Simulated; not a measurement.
# Bi2Ag2S4, PBE with spin-orbit coupling: a self-consistent calculation at fixed positions

Program: an electronic-structure code (development build), plane waves with its own PAW datasets. The cell is a known structure type with other elements put in, then strained and with its atoms displaced. It was generated, and needn't be a real material.

## Input

Lengths are in Å, energies in eV and positions fractional. Keys for the starting density, mixing and convergence are left out.

```yaml
crystal:
  lattice:
    - [-0.010623, 5.890911, 0.026558]
    - [5.897446, -0.010623, -0.029427]
    - [2.971451, 2.914838, -5.694249]
  atoms:
    - { symbol: Bi, position: [0.451901, 0.516568, 0.01944] }
    - { symbol: Bi, position: [0.232613, 0.677743, 0.545499] }
    - { symbol: Ag, position: [0.003248, 0.040269, 0.984543] }
    - { symbol: Ag, position: [0.741047, 0.261345, 0.4954] }
    - { symbol: S, position: [0.414358, 0.438029, 0.766175] }
    - { symbol: S, position: [0.56351, 0.120541, 0.285631] }
    - { symbol: S, position: [0.900349, 0.887139, 0.688162] }
    - { symbol: S, position: [0.169681, 0.68708, 0.21147] }
kpoints:
  mp_grid: { grid: [4, 4, 3], shift: [0.5, 0.0, 0.0] }
magnetization:
  noncollinear: true
  spin_orbit: true
scf:
  occupations: { method: fermi_dirac, width: 0.0313 }
hamiltonian:
  pseudopotentials: { kind: paw_fr }
  xc: pbe
basis:
  ecutwfc: 420
```

## Result

- Free energy: -43665.6212 eV per cell, -5458.2027 eV per atom (its zero depends on the PAW datasets)
- Energy extrapolated to zero smearing: -43665.6206 eV per cell
- Valence electrons: 92
- k-points at the start of the run: 24
- Spin: spinor wavefunctions, with every site's spin moment under 0.01 μB

Electrons near each atom are the smooth valence density's integral over a sphere (radii in Å: Bi 1.40, Ag 1.40, S 1.32). The spheres may overlap, only waves up to 11 Å⁻¹ are summed, and the values aren't ionic charges.

| Atom | Electrons |
|---|---|
| Bi 1 | 13.37 |
| Bi 2 | 13.14 |
| Ag 3 | 17.91 |
| Ag 4 | 18.00 |
| S 5 | 5.91 |
| S 6 | 5.32 |
| S 7 | 5.39 |
| S 8 | 5.62 |

Long-wave Fourier components of the smooth valence density, as the integral over the cell of the density times exp(-iG·r), in electrons:

| h k l | d, Å | Re | Im |
|---|---|---|---|
| 0 0 1 | 5.692 | -0.93 | 2.93 |
| 0 1 1 | 5.258 | 4.47 | 2.80 |
| 1 0 0 | 5.251 | 3.36 | -0.92 |
| 0 1 0 | 5.215 | -1.15 | -6.34 |
| 1 0 1 | 5.213 | 5.55 | -6.68 |
| 1 -1 0 | 4.175 | -0.24 | 7.55 |
| 1 1 1 | 4.160 | 0.86 | -3.79 |
| 1 -1 -1 | 3.388 | 44.3 | -4.75 |
| 1 1 2 | 3.360 | 43.3 | -12.0 |
| 1 1 0 | 3.358 | 46.0 | 13.5 |
| 1 -1 1 | 3.345 | 39.2 | 16.0 |
| 0 1 2 | 3.206 | 10.1 | -4.25 |
| 1 0 -1 | 3.203 | 3.76 | -13.0 |
| 1 0 2 | 3.177 | 1.16 | 4.99 |

This state isn't known to be the ground state.
